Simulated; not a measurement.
# SePb2Te2, r2SCAN: a self-consistent calculation at fixed positions

Program: an electronic-structure code (development build), plane waves with its own PAW datasets. The cell is a known structure type with other elements put in, then strained and with its atoms displaced. It was generated, and needn't be a real material.

## Input

Lengths are in Å, energies in eV and positions fractional. Keys for the starting density, mixing and convergence are left out.

```yaml
crystal:
  lattice:
    - [0.940511, -4.374381, 0.004089]
    - [0.935429, -2.084418, -3.839624]
    - [9.726822, 4.361302, 0.002251]
  atoms:
    - { symbol: Se, position: [0.082441, 0.951859, 0.026524] }
    - { symbol: Pb, position: [0.88835, 0.560271, 0.191823] }
    - { symbol: Pb, position: [0.16122, 0.446026, 0.812985] }
    - { symbol: Te, position: [0.513394, 0.267256, 0.367713] }
    - { symbol: Te, position: [0.466765, 0.762723, 0.655709] }
kpoints:
  mp_grid: { grid: [5, 5, 2], shift: [0.5, 0.0, 0.0] }
magnetization:
  spin_polarized: false
scf:
  occupations: { method: fermi_dirac }
  lower_state_search: "off"
hamiltonian:
  pseudopotentials: { kind: paw }
  xc: r2scan
basis:
  ecutwfc: 500
```

## Result

- Free energy: -43310.0572 eV per cell, -8662.0114 eV per atom (its zero depends on the PAW datasets)
- Energy extrapolated to zero smearing: -43309.9832 eV per cell
- Valence electrons: 76
- k-points at the start of the run: 26
- Spin: not polarised

Electrons near each atom are the smooth valence density's integral over a sphere (radii in Å: Se 1.40, Pb 1.40, Te 1.40). The spheres may overlap, only waves up to 11 Å⁻¹ are summed, and the values aren't ionic charges.

| Atom | Electrons |
|---|---|
| Se 1 | 14.86 |
| Pb 2 | 11.91 |
| Pb 3 | 11.90 |
| Te 4 | 14.05 |
| Te 5 | 14.04 |

Long-wave Fourier components of the smooth valence density, as its integral over the cell times exp(-iG·r), in electrons:

| h k l | d, Å | Re | Im |
|---|---|---|---|
| 0 0 1 | 10.348 | 6.23 | -1.34 |
| 0 0 2 | 5.174 | -8.74 | -3.13 |
| 1 0 -1 | 3.846 | 14.5 | -1.59 |
| 1 1 0 | 3.842 | -0.10 | 0.03 |
| 0 1 0 | 3.842 | -5.62 | 4.09 |
| 1 0 0 | 3.763 | 0.38 | -9.35 |
| 1 1 -1 | 3.755 | -4.93 | -1.73 |
| 0 1 1 | 3.755 | -5.11 | 4.56 |
| 1 1 1 | 3.466 | 12.4 | -3.46 |
| 0 1 -1 | 3.466 | 15.8 | 5.07 |
| 1 0 -2 | 3.465 | 2.63 | 1.59 |
| 0 0 3 | 3.449 | 13.7 | -9.16 |
| 1 0 1 | 3.292 | 38.7 | -10.0 |
| 1 1 -2 | 3.283 | 45.4 | 1.26 |

This state isn't known to be the ground state.
